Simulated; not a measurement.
# Ru2Si2Gd2, r2SCAN +U: a self-consistent calculation at fixed positions

Program: an electronic-structure code (development build), plane waves with its own PAW datasets. The cell is a slab in vacuum. It was generated, and needn't be a real material.

## Input

Lengths are in Å, energies in eV and positions fractional. Keys for the starting density, mixing and convergence are left out.

```yaml
crystal:
  lattice:
    - [4.14133, 0.0, 0.0]
    - [0.073795, 6.542107, 0.0]
    - [0.0, 0.0, 17.06257]
  atoms:
    - { symbol: Ru, position: [0.286177, 0.966851, 0.064781], spin: 2.0 }
    - { symbol: Ru, position: [0.729691, 0.996473, 0.183525], spin: 2.0 }
    - { symbol: Si, position: [0.256448, 0.167592, 0.18174] }
    - { symbol: Si, position: [0.758617, 0.847037, 0.074393] }
    - { symbol: Gd, position: [0.217633, 0.69978, 0.187838], spin: 7.0 }
    - { symbol: Gd, position: [0.737027, 0.326323, 0.065833], spin: 7.0 }
kpoints:
  mp_grid: { grid: [4, 3, 1], shift: [0.5, 0.5, 0.0] }
magnetization:
  spin_polarized: true
scf:
  occupations: { method: fermi_dirac }
hamiltonian:
  pseudopotentials: { kind: paw }
  xc: r2scan
  hubbard:
    projectors: all-electron-ortho-atomic
    sites:
      - { species: Gd, l: f, u_eff: 7.33 }
      - { species: Ru, l: d, u_eff: 2.45 }
basis:
  ecutwfc: 500
```

## Result

- Free energy: -31745.7438 eV per cell, -5290.9573 eV per atom (its zero depends on the PAW datasets)
- Energy extrapolated to zero smearing: -31745.6870 eV per cell
- Valence electrons: 76
- k-points at the start of the run: 6
- Spin: collinear
- Total spin moment of the cell: about 15.9 μB

Electrons near each atom are the smooth valence density's integral over a sphere (radii in Å: Ru 1.40, Si 1.40, Gd 1.40). The spheres may overlap, only waves up to 11 Å⁻¹ are summed, and the values aren't ionic charges. The spin moments are the program's own, from other spheres that don't overlap.

| Atom | Electrons | Spin moment, μB |
|---|---|---|
| Ru 1 | 15.64 | -0.36 |
| Ru 2 | 15.73 | 0.25 |
| Si 3 | 3.67 | 0.00 |
| Si 4 | 4.45 | -0.01 |
| Gd 5 | 15.77 | 7.24 |
| Gd 6 | 15.63 | 7.33 |

Long-wave Fourier components of the smooth valence density, as the integral over the cell of the density times exp(-iG·r), in electrons:

| h k l | d, Å | Re | Im |
|---|---|---|---|
| 0 0 1 | 17.063 | 48.7 | -49.2 |
| 0 0 2 | 8.531 | -0.55 | -51.2 |
| 0 1 0 | 6.542 | 20.0 | 4.14 |
| 0 1 1 | 6.109 | 20.4 | -16.2 |
| 0 1 -1 | 6.109 | 4.38 | 10.6 |
| 0 0 3 | 5.688 | -19.8 | -19.2 |
| 0 1 2 | 5.191 | 1.26 | -27.3 |
| 0 1 -2 | 5.191 | -3.80 | -0.06 |
| 0 1 3 | 4.292 | -17.9 | -16.9 |
| 0 1 -3 | 4.292 | 4.81 | -8.49 |
| 0 0 4 | 4.266 | -4.31 | 0.09 |
| 1 0 0 | 4.141 | -2.80 | 0.43 |
| 1 0 1 | 4.024 | -4.04 | 2.37 |
| 1 0 -1 | 4.024 | -2.06 | 1.19 |

This state isn't known to be the ground state.
